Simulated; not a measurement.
# KCdN3O6, PBE: a self-consistent calculation at fixed positions

Program: an electronic-structure code (development build), plane waves with its own PAW datasets. The cell is disordered. It was generated, and needn't be a real material.

## Input

Lengths are in Å, energies in eV and positions fractional. Keys for the starting density, mixing and convergence are left out.

```yaml
crystal:
  lattice:
    - [5.171733, -1.769229, 0.586122]
    - [-0.357135, 6.303977, 1.028155]
    - [0.380433, 0.404563, 5.246935]
  atoms:
    - { symbol: K, position: [0.270677, 0.724071, 0.196135] }
    - { symbol: Cd, position: [0.471342, 0.452272, 0.737274] }
    - { symbol: "N", position: [0.97395, 0.250181, 0.628932] }
    - { symbol: "N", position: [0.445441, 0.219951, 0.217141] }
    - { symbol: "N", position: [0.054861, 0.190223, 0.26141] }
    - { symbol: O, position: [0.36786, 0.055291, 0.649409] }
    - { symbol: O, position: [0.664677, 0.98755, 0.464584] }
    - { symbol: O, position: [0.796877, 0.209475, 0.024378] }
    - { symbol: O, position: [0.756257, 0.630504, 0.03521] }
    - { symbol: O, position: [0.73232, 0.326345, 0.405652] }
    - { symbol: O, position: [0.05393, 0.061704, 0.941972] }
kpoints:
  mp_grid: { grid: [4, 3, 4], shift: [0.5, 0.5, 0.0] }
magnetization:
  spin_polarized: false
scf:
  occupations: { method: fermi_dirac }
  lower_state_search: "off"
hamiltonian:
  pseudopotentials: { kind: paw }
  xc: pbe
basis:
  ecutwfc: 420
```

## Result

- Free energy: -14314.0095 eV per cell, -1301.2736 eV per atom (its zero depends on the PAW datasets)
- Energy extrapolated to zero smearing: -14313.8266 eV per cell
- Valence electrons: 80
- k-points at the start of the run: 24
- Spin: not polarised

Electrons near each atom are the smooth valence density's integral over a sphere (radii in Å: K 1.40, Cd 1.40, N 1.02, O 0.95). The spheres may overlap, only waves up to 11 Å⁻¹ are summed, and the values aren't ionic charges.

| Atom | Electrons |
|---|---|
| K 1 | 7.81 |
| Cd 2 | 18.38 |
| N 3 | 4.17 |
| N 4 | 4.15 |
| N 5 | 4.17 |
| O 6 | 5.22 |
| O 7 | 5.20 |
| O 8 | 5.20 |
| O 9 | 5.22 |
| O 10 | 5.23 |
| O 11 | 5.22 |

Long-wave Fourier components of the smooth valence density, as its integral over the cell times exp(-iG·r), in electrons:

| h k l | d, Å | Re | Im |
|---|---|---|---|
| 0 1 0 | 5.698 | -4.64 | -20.2 |
| 1 0 0 | 4.976 | -13.4 | 2.66 |
| 0 0 1 | 4.965 | 1.46 | 5.09 |
| 1 -1 0 | 4.833 | 8.57 | -0.83 |
| 0 1 1 | 4.487 | 3.26 | -3.95 |
| 1 0 1 | 4.068 | 11.3 | -12.7 |
| 1 -1 -1 | 3.488 | 4.72 | -21.7 |
| 1 -1 1 | 3.439 | 9.79 | 16.1 |
| 0 1 -1 | 3.278 | -7.55 | 14.1 |
| 1 1 1 | 3.196 | 3.06 | 1.42 |
| 1 1 0 | 3.169 | 18.2 | -3.24 |
| 1 0 -1 | 3.140 | 4.40 | 10.8 |
| 1 -2 0 | 3.059 | -13.1 | 8.65 |
| 0 2 1 | 2.882 | -13.7 | 10.5 |

This state isn't known to be the ground state.
